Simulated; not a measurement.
# CuCrS2, r2SCAN +U: a self-consistent calculation at fixed positions

Program: an electronic-structure code (development build), plane waves with its own PAW datasets. The cell matches entry 9012112 of the Crystallography Open Database, at 0.977 times its volume per atom.

## Input

Lengths are in Å, energies in eV and positions fractional. Keys for the starting density, mixing and convergence are left out.

```yaml
crystal:
  lattice:
    - [1.72267465, 0.99458567, 6.15628005]
    - [-1.72267465, 0.99458567, 6.15628005]
    - [0.0, -1.98917134, 6.15628005]
  atoms:
    - { symbol: Cu, position: [0.1475, 0.1475, 0.1475] }
    - { symbol: Cr, position: [0.0, 0.0, 0.0] }
    - { symbol: S, position: [0.2661, 0.2661, 0.2661] }
    - { symbol: S, position: [0.7417, 0.7417, 0.7417] }
kpoints:
  mp_grid: { grid: [6, 6, 6], shift: [0.0, 0.0, 0.0] }
magnetization:
  spin_polarized: true
scf:
  occupations: { method: fermi_dirac, width: 0.046 }
hamiltonian:
  pseudopotentials: { kind: paw }
  xc: r2scan
  hubbard:
    projectors: all-electron-ortho-atomic
    sites:
      - { species: Cr, l: d, u: 1.8, j: 0.44 }
      - { species: Cu, l: d, u: 3.91, j: 0.99 }
basis:
  ecutwfc: 500
```

## Result

- Free energy: -11827.6308 eV per cell, -2956.9077 eV per atom (its zero depends on the PAW datasets)
- Energy extrapolated to zero smearing: -11827.6308 eV per cell
- Valence electrons: 45
- k-points at the start of the run: 32
- Spin: collinear
- Total spin moment of the cell: about 3.0 μB

Electrons near each atom are the smooth valence density's integral over a sphere (radii in Å: Cu 1.40, Cr 1.40, S 1.32). The spheres may overlap, only waves up to 11 Å⁻¹ are summed, and the values aren't ionic charges. The spin moments are the program's own, from other spheres that don't overlap.

| Atom | Electrons | Spin moment, μB |
|---|---|---|
| Cu 1 | 18.71 | 0.00 |
| Cr 2 | 13.50 | 2.70 |
| S 3 | 5.61 | -0.06 |
| S 4 | 5.63 | -0.01 |

Long-wave Fourier components of the smooth valence density, as its integral over the cell times exp(-iG·r), in electrons:

| h k l | d, Å | Re | Im |
|---|---|---|---|
| 1 1 1 | 6.156 | -1.83 | -6.37 |
| 2 2 2 | 3.078 | 15.7 | 10.5 |
| 0 0 1 | 2.946 | 17.5 | -11.6 |
| 0 1 0 | 2.946 | 17.5 | -11.6 |
| 1 0 0 | 2.946 | 17.5 | -11.6 |
| 1 1 0 | 2.839 | 0.30 | -13.4 |
| 0 1 1 | 2.839 | 0.30 | -13.4 |
| 1 0 1 | 2.839 | 0.30 | -13.4 |
| 1 2 1 | 2.506 | 0.34 | 6.81 |
| 2 1 1 | 2.506 | 0.34 | 6.81 |
| 1 1 2 | 2.506 | 0.34 | 6.81 |
| 2 2 1 | 2.321 | 5.54 | 12.8 |
| 1 2 2 | 2.321 | 5.54 | 12.8 |
| 2 1 2 | 2.321 | 5.54 | 12.8 |

This state isn't known to be the ground state.
